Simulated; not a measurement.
# Be4Cu4, PBE: a self-consistent calculation at fixed positions

Program: an electronic-structure code (development build), plane waves with its own PAW datasets. The cell is strained, with displaced atoms. It was generated, and needn't be a real material.

## Input

Lengths are in Å, energies in eV and positions fractional. Keys for the starting density, mixing and convergence are left out.

```yaml
crystal:
  lattice:
    - [2.697968, 2.696242, -2.681025]
    - [-2.713918, 2.710915, 2.679747]
    - [2.664545, -0.008614, 2.638988]
  atoms:
    - { symbol: Be, position: [0.995278, 0.994073, 0.001271] }
    - { symbol: Be, position: [0.501852, 0.483168, 0.007481] }
    - { symbol: Be, position: [0.748305, 0.260169, 0.51278] }
    - { symbol: Be, position: [0.266166, 0.750298, 0.505299] }
    - { symbol: Cu, position: [0.247109, 0.249617, 0.504788] }
    - { symbol: Cu, position: [0.74999, 0.749003, 0.50397] }
    - { symbol: Cu, position: [0.506174, 0.001161, 0.02507] }
    - { symbol: Cu, position: [0.994544, 0.491261, 0.991828] }
kpoints:
  mp_grid: { grid: [4, 4, 5], shift: [0.0, 0.5, 0.0] }
magnetization:
  spin_polarized: false
scf:
  occupations: { method: methfessel_paxton, width: 0.0185 }
  lower_state_search: "off"
hamiltonian:
  pseudopotentials: { kind: paw }
  xc: pbe
basis:
  ecutwfc: 420
```

## Result

- Free energy: -26872.4338 eV per cell, -3359.0542 eV per atom (its zero depends on the PAW datasets)
- Energy extrapolated to zero smearing: -26872.4338 eV per cell
- Valence electrons: 84
- k-points at the start of the run: 40
- Spin: not polarised

Electrons near each atom are the smooth valence density's integral over a sphere (radii in Å: Be 1.31, Cu 1.40). The spheres may overlap, only waves up to 11 Å⁻¹ are summed, and the values aren't ionic charges.

| Atom | Electrons |
|---|---|
| Be 1 | 2.20 |
| Be 2 | 2.23 |
| Be 3 | 2.25 |
| Be 4 | 2.20 |
| Cu 5 | 19.08 |
| Cu 6 | 19.07 |
| Cu 7 | 19.09 |
| Cu 8 | 19.08 |

Long-wave Fourier components of the smooth valence density, as the integral over the cell of the density times exp(-iG·r), in electrons:

| h k l | d, Å | Re | Im |
|---|---|---|---|
| 0 1 0 | 4.417 | -0.11 | -1.12 |
| 1 0 0 | 4.401 | 0.16 | 1.28 |
| 1 -1 0 | 3.809 | 0.01 | 0.89 |
| 0 0 1 | 3.750 | -0.20 | -0.75 |
| 0 1 -1 | 2.872 | -0.17 | 2.03 |
| 1 0 1 | 2.857 | 0.07 | 4.06 |
| 1 0 -1 | 2.852 | -0.14 | -1.95 |
| 0 1 1 | 2.846 | 0.08 | -3.88 |
| 1 1 0 | 2.704 | -53.5 | -0.97 |
| 1 -1 1 | 2.685 | -53.1 | 2.64 |
| 1 -1 -1 | 2.659 | -53.0 | -1.62 |
| 1 -2 0 | 2.302 | -0.29 | -0.60 |
| 2 -1 0 | 2.295 | 0.54 | -1.02 |
| 0 2 0 | 2.208 | -0.08 | 1.03 |

This state isn't known to be the ground state.
